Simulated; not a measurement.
# PIn, BLYP: a self-consistent calculation at fixed positions

Program: an electronic-structure code (development build), plane waves with its own PAW datasets. The cell matches entry 1010146 of the Crystallography Open Database, at 1.006 times its volume per atom.

## Input

Lengths are in Å, energies in eV and positions fractional. Keys for the starting density, mixing and convergence are left out.

```yaml
crystal:
  lattice:
    - [0.0, 2.936861, 2.936861]
    - [2.936861, 0.0, 2.936861]
    - [2.936861, 2.936861, 0.0]
  atoms:
    - { symbol: P, position: [0.25, 0.25, 0.25] }
    - { symbol: In, position: [0.0, 0.0, 0.0] }
kpoints:
  mp_grid: { grid: [5, 5, 5], shift: [0.0, 0.0, 0.0] }
magnetization:
  spin_polarized: false
scf:
  occupations: { method: fermi_dirac }
  lower_state_search: "off"
hamiltonian:
  pseudopotentials: { kind: paw }
  xc: blyp
basis:
  ecutwfc: 420
```

## Result

- Free energy: -6373.9971 eV per cell, -3186.9985 eV per atom (its zero depends on the PAW datasets)
- Energy extrapolated to zero smearing: -6373.9964 eV per cell
- Valence electrons: 18
- k-points at the start of the run: 10
- Spin: not polarised

Electrons near each atom are the smooth valence density's integral over a sphere (radii in Å: P 1.39, In 1.40). The spheres may overlap, only waves up to 11 Å⁻¹ are summed, and the values aren't ionic charges.

| Atom | Electrons |
|---|---|
| P 1 | 4.61 |
| In 2 | 11.60 |

Long-wave Fourier components of the smooth valence density, as its integral over the cell times exp(-iG·r), in electrons:

| h k l | d, Å | Re | Im |
|---|---|---|---|
| 0 0 1 | 3.391 | 8.34 | -2.35 |
| 0 1 0 | 3.391 | 8.34 | -2.35 |
| 1 0 0 | 3.391 | 8.34 | -2.35 |
| 1 1 1 | 3.391 | 8.34 | 2.35 |
| 0 1 1 | 2.937 | 5.68 | 0.00 |
| 1 0 1 | 2.937 | 5.68 | 0.00 |
| 1 1 0 | 2.937 | 5.68 | 0.00 |
| 0 1 -1 | 2.077 | 5.43 | 0.00 |
| 1 0 -1 | 2.077 | 5.43 | 0.00 |
| 1 1 2 | 2.077 | 5.43 | 0.00 |
| 1 2 1 | 2.077 | 5.43 | 0.00 |
| 1 -1 0 | 2.077 | 5.43 | 0.00 |
| 2 1 1 | 2.077 | 5.43 | 0.00 |
| 0 1 2 | 1.771 | 3.87 | -0.01 |

This state isn't known to be the ground state.
